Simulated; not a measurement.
# PdPtF6, r2SCAN with spin-orbit coupling: a self-consistent calculation at fixed positions

Program: an electronic-structure code (development build), plane waves with its own PAW datasets. The cell matches entry 1538920 of the Crystallography Open Database, at 1.023 times its volume per atom.

## Input

Lengths are in Å, energies in eV and positions fractional. Keys for the starting density, mixing and convergence are left out.

```yaml
crystal:
  lattice:
    - [5.076785, 0.0, 0.0]
    - [-2.538393, 4.396629, 0.0]
    - [0.0, -2.931083, 4.808737]
  atoms:
    - { symbol: Pd, position: [0.0, 0.0, 0.0], spin: 1, spin_axis: [0.0, -0.52047, 0.85388] }
    - { symbol: Pt, position: [0.5, 0.0, 0.5] }
    - { symbol: F, position: [0.2743, 0.1651, 0.7361] }
    - { symbol: F, position: [0.571, 0.8453, 0.7361] }
    - { symbol: F, position: [0.8908, 0.4618, 0.7361] }
    - { symbol: F, position: [0.7257, 0.8349, 0.2639] }
    - { symbol: F, position: [0.429, 0.1547, 0.2639] }
    - { symbol: F, position: [0.1092, 0.5382, 0.2639] }
kpoints:
  mp_grid: { grid: [4, 5, 4], shift: [0.5, 0.5, 0.0] }
magnetization:
  noncollinear: true
  spin_orbit: true
scf:
  occupations: { method: fermi_dirac }
hamiltonian:
  pseudopotentials: { kind: paw_fr }
  xc: r2scan
basis:
  ecutwfc: 500
```

## Result

- Free energy: -24343.5854 eV per cell, -3042.9482 eV per atom (its zero depends on the PAW datasets)
- Energy extrapolated to zero smearing: -24343.5851 eV per cell
- Valence electrons: 78
- k-points at the start of the run: 40
- Spin: spinor wavefunctions
- Total spin moment of the cell: about (0.0, -1.0, 1.7) μB

Electrons near each atom are the smooth valence density's integral over a sphere (radii in Å: Pd 1.40, Pt 1.40, F 0.96). The spheres may overlap, only waves up to 11 Å⁻¹ are summed, and the values aren't ionic charges. The spin moments are the program's own, under a smooth weight round each atom that overlaps its neighbours', so an atom can show some of a neighbour's spin and they needn't add up to the total.

| Atom | Electrons | Spin moment (x, y, z), μB |
|---|---|---|
| Pd 1 | 16.76 | 0.00, -0.72, 1.18 |
| Pt 2 | 17.58 | -0.02, -0.04, 0.07 |
| F 3 | 6.73 | 0.00, -0.05, 0.09 |
| F 4 | 6.73 | -0.01, -0.06, 0.09 |
| F 5 | 6.73 | 0.00, -0.05, 0.09 |
| F 6 | 6.73 | 0.00, -0.05, 0.09 |
| F 7 | 6.73 | -0.01, -0.06, 0.09 |
| F 8 | 6.73 | 0.00, -0.05, 0.09 |

Long-wave Fourier components of the smooth valence density, as its integral over the cell times exp(-iG·r), in electrons:

| h k l | d, Å | Re | Im |
|---|---|---|---|
| 0 0 1 | 4.809 | -2.81 | 0.00 |
| 0 1 -1 | 4.206 | -2.82 | 0.00 |
| 1 -1 0 | 4.206 | -2.82 | 0.00 |
| 1 0 0 | 4.206 | -2.82 | 0.00 |
| 0 1 0 | 3.754 | 26.7 | 0.00 |
| 1 -1 1 | 3.754 | 26.7 | 0.00 |
| 1 0 -1 | 3.754 | 26.7 | 0.00 |
| 1 -1 -1 | 2.788 | 20.1 | 0.00 |
| 1 0 1 | 2.788 | 20.1 | 0.00 |
| 0 1 -2 | 2.788 | 20.1 | 0.00 |
| 1 -2 1 | 2.538 | 4.63 | 0.00 |
| 1 1 -1 | 2.538 | 4.63 | 0.00 |
| 2 -1 0 | 2.538 | 4.63 | 0.00 |
| 0 1 1 | 2.412 | 3.55 | 0.00 |

This state isn't known to be the ground state.
